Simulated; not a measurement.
# Tb2Ni2Cl6, PBE: a self-consistent calculation at fixed positions

Program: an electronic-structure code (development build), plane waves with its own PAW datasets. The cell is a known structure type with other elements put in, then strained and with its atoms displaced. It was generated, and needn't be a real material.

## Input

Lengths are in Å, energies in eV and positions fractional. Keys for the starting density, mixing and convergence are left out.

```yaml
crystal:
  lattice:
    - [3.356785, 5.760238, 0.059618]
    - [-3.386059, 5.777139, -0.018712]
    - [0.065016, 0.019603, 5.49588]
  atoms:
    - { symbol: Tb, position: [0.290255, 0.347363, 0.740638] }
    - { symbol: Tb, position: [0.625172, 0.667512, 0.180739] }
    - { symbol: Ni, position: [0.028133, 0.979393, 0.025187] }
    - { symbol: Ni, position: [0.984664, 0.051734, 0.566705] }
    - { symbol: Cl, position: [0.146451, 0.157393, 0.26351] }
    - { symbol: Cl, position: [0.845556, 0.326922, 0.694758] }
    - { symbol: Cl, position: [0.710902, 0.146634, 0.225103] }
    - { symbol: Cl, position: [0.848353, 0.832099, 0.733915] }
    - { symbol: Cl, position: [0.10314, 0.712201, 0.20456] }
    - { symbol: Cl, position: [0.342045, 0.831608, 0.750967] }
kpoints:
  mp_grid: { grid: [3, 3, 4], shift: [0.0, 0.5, 0.5] }
magnetization:
  spin_polarized: false
scf:
  occupations: { method: fermi_dirac }
  lower_state_search: "off"
hamiltonian:
  pseudopotentials: { kind: paw }
  xc: pbe
basis:
  ecutwfc: 420
```

## Result

- Free energy: -38040.5917 eV per cell, -3804.0592 eV per atom (its zero depends on the PAW datasets)
- Energy extrapolated to zero smearing: -38039.6103 eV per cell
- Valence electrons: 116
- k-points at the start of the run: 18
- Spin: not polarised

Electrons near each atom are the smooth valence density's integral over a sphere (radii in Å: Tb 1.40, Ni 1.38, Cl 1.28). The spheres may overlap, only waves up to 11 Å⁻¹ are summed, and the values aren't ionic charges.

| Atom | Electrons |
|---|---|
| Tb 1 | 16.72 |
| Tb 2 | 16.72 |
| Ni 3 | 18.63 |
| Ni 4 | 18.79 |
| Cl 5 | 6.39 |
| Cl 6 | 7.03 |
| Cl 7 | 6.36 |
| Cl 8 | 6.30 |
| Cl 9 | 6.61 |
| Cl 10 | 6.32 |

Long-wave Fourier components of the smooth valence density, as its integral over the cell times exp(-iG·r), in electrons:

| h k l | d, Å | Re | Im |
|---|---|---|---|
| 0 1 0 | 5.834 | 23.3 | -1.20 |
| 1 0 0 | 5.808 | 27.7 | -3.23 |
| 1 1 0 | 5.769 | 24.9 | -8.41 |
| 0 0 1 | 5.495 | 6.50 | 5.49 |
| 1 0 1 | 4.040 | 12.1 | 6.04 |
| 0 1 -1 | 4.034 | -17.2 | 14.4 |
| 1 1 1 | 3.993 | -12.9 | -3.61 |
| 0 1 1 | 3.967 | 16.6 | 14.2 |
| 1 1 -1 | 3.964 | 15.0 | 2.29 |
| 1 0 -1 | 3.945 | -19.1 | -7.20 |
| 1 -1 0 | 3.371 | 43.8 | 8.98 |
| 1 2 0 | 3.348 | 43.2 | -2.29 |
| 2 1 0 | 3.333 | 42.3 | 9.82 |
| 0 2 0 | 2.917 | 3.19 | -3.18 |

This state isn't known to be the ground state.
